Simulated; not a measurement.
# Br4Cd2, PBE0: a self-consistent calculation at fixed positions

Program: an electronic-structure code (development build), plane waves with its own PAW datasets. The cell is strained, with displaced atoms. It was generated, and needn't be a real material.

## Input

Lengths are in Å, energies in eV and positions fractional. Keys for the starting density, mixing and convergence are left out.

```yaml
crystal:
  lattice:
    - [1.923059, 3.38987, 0.067703]
    - [-2.03007, 3.451653, -0.033172]
    - [0.317965, 0.062841, 12.239206]
  atoms:
    - { symbol: Br, position: [0.362529, 0.325598, 0.000859] }
    - { symbol: Br, position: [0.682763, 0.676103, 0.501586] }
    - { symbol: Cd, position: [0.322643, 0.358862, 0.380237] }
    - { symbol: Cd, position: [0.6449, 0.669771, 0.875519] }
    - { symbol: Br, position: [0.025905, 0.013666, 0.261621] }
    - { symbol: Br, position: [0.980638, 0.98577, 0.754759] }
kpoints:
  mp_grid: { grid: [3, 3, 1], shift: [0, 0, 0] }
magnetization:
  spin_polarized: false
scf:
  occupations: { method: fermi_dirac }
hamiltonian:
  pseudopotentials: { kind: paw }
  xc: pbe0
basis:
  ecutwfc: 420
```

## Result

The hybrid ran on the mesh above. Its free energy and density were then corrected to a 5×5×2 mesh, by adding the change that a PBE run showed between the two meshes.

- Free energy: -27660.2289 eV per cell, -4610.0382 eV per atom (its zero depends on the PAW datasets)
- Valence electrons: 68
- k-points at the start of the run: 5
- Spin: not polarised

Electrons near each atom are the smooth valence density's integral over a sphere (radii in Å: Br 1.40, Cd 1.40). The spheres may overlap, only waves up to 11 Å⁻¹ are summed, and the values aren't ionic charges.

| Atom | Electrons |
|---|---|
| Br 1 | 6.14 |
| Br 2 | 6.16 |
| Cd 3 | 18.68 |
| Cd 4 | 18.64 |
| Br 5 | 6.15 |
| Br 6 | 6.14 |

Long-wave Fourier components of the smooth valence density, as its integral over the cell times exp(-iG·r), in electrons:

| h k l | d, Å | Re | Im |
|---|---|---|---|
| 0 0 1 | 12.226 | -0.68 | 0.46 |
| 0 0 2 | 6.113 | 1.38 | 36.5 |
| 0 0 3 | 4.075 | -0.48 | -0.97 |
| 0 1 0 | 3.467 | -12.4 | 1.48 |
| 1 1 0 | 3.419 | -8.45 | 0.28 |
| 1 0 0 | 3.373 | -12.0 | -1.13 |
| 0 1 -1 | 3.371 | 18.7 | 9.59 |
| 1 1 1 | 3.303 | 17.6 | -12.7 |
| 0 1 1 | 3.301 | -15.4 | 12.2 |
| 1 0 1 | 3.294 | -20.2 | 9.85 |
| 1 1 -1 | 3.283 | -15.4 | -13.0 |
| 1 0 -1 | 3.211 | 14.8 | 13.5 |
| 0 1 -2 | 3.068 | -7.89 | 13.9 |
| 0 0 4 | 3.057 | -15.5 | 0.58 |

This state isn't known to be the ground state.
